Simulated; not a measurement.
# Se2Au3Pt, LDA: a self-consistent calculation at fixed positions

Program: an electronic-structure code (development build), plane waves with its own PAW datasets. The cell is a crystal's, with a point defect. It was generated, and needn't be a real material.

## Input

Lengths are in Å, energies in eV and positions fractional. Keys for the starting density, mixing and convergence are left out.

```yaml
crystal:
  lattice:
    - [5.193568, 0.025938, 0.047968]
    - [0.025938, 5.134411, 0.00249]
    - [0.047968, 0.00249, 5.188453]
  atoms:
    - { symbol: Se, position: [0.973672, 0.011119, 0.001292] }
    - { symbol: Se, position: [0.49015, 0.516899, 0.499591] }
    - { symbol: Au, position: [0.25342, 0.264952, 0.280373] }
    - { symbol: Au, position: [0.245392, 0.75334, 0.722088] }
    - { symbol: Pt, position: [0.759479, 0.778477, 0.252145] }
    - { symbol: Au, position: [0.752806, 0.280977, 0.734271] }
kpoints:
  mp_grid: { grid: [4, 4, 4], shift: [0.5, 0.0, 0.5] }
magnetization:
  spin_polarized: false
scf:
  occupations: { method: gaussian, width: 0.1961 }
  lower_state_search: "off"
hamiltonian:
  pseudopotentials: { kind: paw }
  xc: lda
total_charge: -1
basis:
  ecutwfc: 420
```

## Result

- Free energy: -61589.9689 eV per cell, -10264.9948 eV per atom (its zero depends on the PAW datasets)
- Energy extrapolated to zero smearing: -61589.9689 eV per cell
- Valence electrons: 108
- k-points at the start of the run: 32
- Spin: not polarised

Electrons near each atom are the smooth valence density's integral over a sphere (radii in Å: Se 1.40, Au 1.40, Pt 1.40). The spheres may overlap, only waves up to 11 Å⁻¹ are summed, and the values aren't ionic charges.

| Atom | Electrons |
|---|---|
| Se 1 | 16.12 |
| Se 2 | 16.67 |
| Au 3 | 18.19 |
| Au 4 | 18.30 |
| Pt 5 | 17.46 |
| Au 6 | 18.22 |

Long-wave Fourier components of the smooth valence density, as its integral over the cell times exp(-iG·r), in electrons:

| h k l | d, Å | Re | Im |
|---|---|---|---|
| 1 0 0 | 5.193 | 1.12 | 0.57 |
| 0 0 1 | 5.188 | -7.56 | 0.64 |
| 0 1 0 | 5.134 | -1.51 | -0.21 |
| 1 0 1 | 3.704 | 23.3 | 6.31 |
| 1 1 0 | 3.669 | 25.0 | 2.51 |
| 0 1 1 | 3.651 | 23.6 | -4.19 |
| 0 1 -1 | 3.648 | 25.2 | 2.67 |
| 1 0 -1 | 3.637 | 24.5 | 6.11 |
| 1 -1 0 | 3.633 | 22.8 | 4.28 |
| 1 1 1 | 3.015 | 5.47 | 46.5 |
| 1 -1 1 | 2.993 | 5.47 | -44.5 |
| 1 1 -1 | 2.977 | -7.18 | -43.2 |
| 1 -1 -1 | 2.959 | -4.02 | 45.7 |
| 2 0 0 | 2.596 | -20.6 | 5.77 |

This state isn't known to be the ground state.
